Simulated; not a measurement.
# InI2Tl, revPBE: a self-consistent calculation at fixed positions

Program: an electronic-structure code (development build), plane waves with its own PAW datasets. The cell is a known structure type with other elements put in, at an estimated volume. It was generated, and needn't be a real material.

## Input

Lengths are in Å, energies in eV and positions fractional. Keys for the starting density, mixing and convergence are left out.

```yaml
crystal:
  lattice:
    - [1.297688, -4.481287, 0.0]
    - [1.297688, -2.052751, -3.983484]
    - [8.386379, 0.0, 0.0]
  atoms:
    - { symbol: In, position: [0.5, 0.5, 0.5] }
    - { symbol: I, position: [0.75, 0.75, 0.75] }
    - { symbol: I, position: [0.25, 0.25, 0.25] }
    - { symbol: Tl, position: [0.0, 0.0, 0.0] }
kpoints:
  mp_grid: { grid: [5, 5, 3], shift: [0.0, 0.0, 0.0] }
magnetization:
  spin_polarized: false
scf:
  occupations: { method: cold, width: 0.0263 }
  lower_state_search: "off"
hamiltonian:
  pseudopotentials: { kind: paw }
  xc: revpbe
basis:
  ecutwfc: 420
```

## Result

- Free energy: -32099.5239 eV per cell, -8024.8810 eV per atom (its zero depends on the PAW datasets)
- Energy extrapolated to zero smearing: -32099.5239 eV per cell
- Valence electrons: 60
- k-points at the start of the run: 24
- Spin: not polarised

Electrons near each atom are the smooth valence density's integral over a sphere (radii in Å: In 1.40, I 1.40, Tl 1.40). The spheres may overlap, only waves up to 11 Å⁻¹ are summed, and the values aren't ionic charges.

| Atom | Electrons |
|---|---|
| In 1 | 11.30 |
| I 2 | 15.11 |
| I 3 | 15.11 |
| Tl 4 | 11.21 |

Long-wave Fourier components of the smooth valence density, as its integral over the cell times exp(-iG·r), in electrons:

| h k l | d, Å | Re | Im |
|---|---|---|---|
| 0 0 1 | 7.942 | -0.13 | 0.00 |
| 0 1 0 | 3.983 | -0.41 | 0.00 |
| 1 0 0 | 3.983 | -0.41 | 0.00 |
| 1 1 1 | 3.983 | -0.41 | 0.00 |
| 0 0 2 | 3.971 | -6.80 | 0.00 |
| 0 1 1 | 3.826 | -6.65 | 0.00 |
| 1 0 1 | 3.826 | -6.65 | 0.00 |
| 1 1 0 | 3.826 | -6.65 | 0.00 |
| 1 0 -1 | 3.344 | 38.1 | 0.00 |
| 0 1 -1 | 3.344 | 38.1 | 0.00 |
| 1 1 2 | 3.344 | 38.1 | 0.00 |
| 0 1 2 | 3.082 | -0.61 | 0.00 |
| 1 0 2 | 3.082 | -0.61 | 0.00 |
| 1 1 -1 | 3.082 | -0.61 | 0.00 |

This state isn't known to be the ground state.
